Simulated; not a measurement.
# O8Ag4Mn4, PBE +U: a self-consistent calculation at fixed positions

Program: an electronic-structure code (development build), plane waves with its own PAW datasets. The cell is a known structure type with other elements put in, at an estimated volume. It was generated, and needn't be a real material.

## Input

Lengths are in Å, energies in eV and positions fractional. Keys for the starting density, mixing and convergence are left out.

```yaml
crystal:
  lattice:
    - [5.36940563, 0.0, 0.0]
    - [0.0, 6.90154384, 0.0]
    - [0.0, 0.0, 5.31453063]
  atoms:
    - { symbol: O, position: [0.1283, 0.6765, 0.4344] }
    - { symbol: O, position: [0.8717, 0.3235, 0.9344] }
    - { symbol: O, position: [0.3717, 0.1765, 0.9344] }
    - { symbol: O, position: [0.6283, 0.8235, 0.4344] }
    - { symbol: O, position: [0.0311, 0.0723, 0.3208] }
    - { symbol: O, position: [0.9689, 0.9277, 0.8208] }
    - { symbol: O, position: [0.4689, 0.5723, 0.8208] }
    - { symbol: O, position: [0.5311, 0.4277, 0.3208] }
    - { symbol: Ag, position: [0.0532, 0.6268, 0.9968] }
    - { symbol: Ag, position: [0.9468, 0.3732, 0.4968] }
    - { symbol: Ag, position: [0.4468, 0.1268, 0.4968] }
    - { symbol: Ag, position: [0.5532, 0.8732, 0.9968] }
    - { symbol: Mn, position: [0.061, 0.125, 0.0], spin: 4.5 }
    - { symbol: Mn, position: [0.939, 0.875, 0.5], spin: 4.5 }
    - { symbol: Mn, position: [0.439, 0.625, 0.5], spin: 4.5 }
    - { symbol: Mn, position: [0.561, 0.375, 0.0], spin: 4.5 }
kpoints:
  mp_grid: { grid: [4, 3, 4], shift: [0.0, 0.5, 0.0] }
magnetization:
  spin_polarized: true
scf:
  occupations: { method: gaussian, width: 0.0177 }
hamiltonian:
  pseudopotentials: { kind: paw }
  xc: pbe
  hubbard:
    projectors: all-electron-ortho-atomic
    sites: [{ species: Mn, l: d, u_eff: 1.48 }]
basis:
  ecutwfc: 420
```

## Result

- Free energy: -50484.2297 eV per cell, -3155.2644 eV per atom (its zero depends on the PAW datasets)
- Energy extrapolated to zero smearing: -50484.2291 eV per cell
- Valence electrons: 184
- k-points at the start of the run: 18
- Spin: collinear
- Total spin moment of the cell: about 15.6 μB

Electrons near each atom are the smooth valence density's integral over a sphere (radii in Å: O 0.95, Ag 1.40, Mn 1.40). The spheres may overlap, only waves up to 11 Å⁻¹ are summed, and the values aren't ionic charges. The spin moments are the program's own, from other spheres that don't overlap.

| Atom | Electrons | Spin moment, μB |
|---|---|---|
| O 1 | 5.83 | 0.06 |
| O 2 | 5.83 | 0.06 |
| O 3 | 5.83 | 0.06 |
| O 4 | 5.83 | 0.06 |
| O 5 | 5.83 | 0.06 |
| O 6 | 5.83 | 0.06 |
| O 7 | 5.83 | 0.06 |
| O 8 | 5.83 | 0.06 |
| Ag 9 | 17.97 | 0.04 |
| Ag 10 | 17.97 | 0.04 |
| Ag 11 | 17.97 | 0.04 |
| Ag 12 | 17.97 | 0.04 |
| Mn 13 | 16.66 | 2.84 |
| Mn 14 | 16.66 | 2.84 |
| Mn 15 | 16.66 | 2.84 |
| Mn 16 | 16.66 | 2.84 |

Long-wave Fourier components of the smooth valence density, as its integral over the cell times exp(-iG·r), in electrons:

| h k l | d, Å | Re | Im |
|---|---|---|---|
| 1 1 0 | 4.238 | 3.28 | 0.00 |
| 1 -1 0 | 4.238 | 3.28 | 0.00 |
| 0 1 1 | 4.211 | -1.65 | -3.63 |
| 0 1 -1 | 4.211 | 1.65 | -3.63 |
| 0 2 0 | 3.451 | -1.00 | 0.00 |
| 1 1 1 | 3.313 | -0.82 | -3.25 |
| 1 1 -1 | 3.313 | 0.82 | -3.25 |
| 1 -1 1 | 3.313 | -0.82 | -3.25 |
| 1 -1 -1 | 3.313 | 0.82 | -3.25 |
| 1 2 0 | 2.903 | -44.0 | 0.00 |
| 1 -2 0 | 2.903 | 44.0 | 0.00 |
| 2 0 0 | 2.685 | 78.7 | 0.00 |
| 0 0 2 | 2.657 | 84.8 | 26.7 |
| 1 2 1 | 2.548 | -13.7 | -62.9 |

This state isn't known to be the ground state.
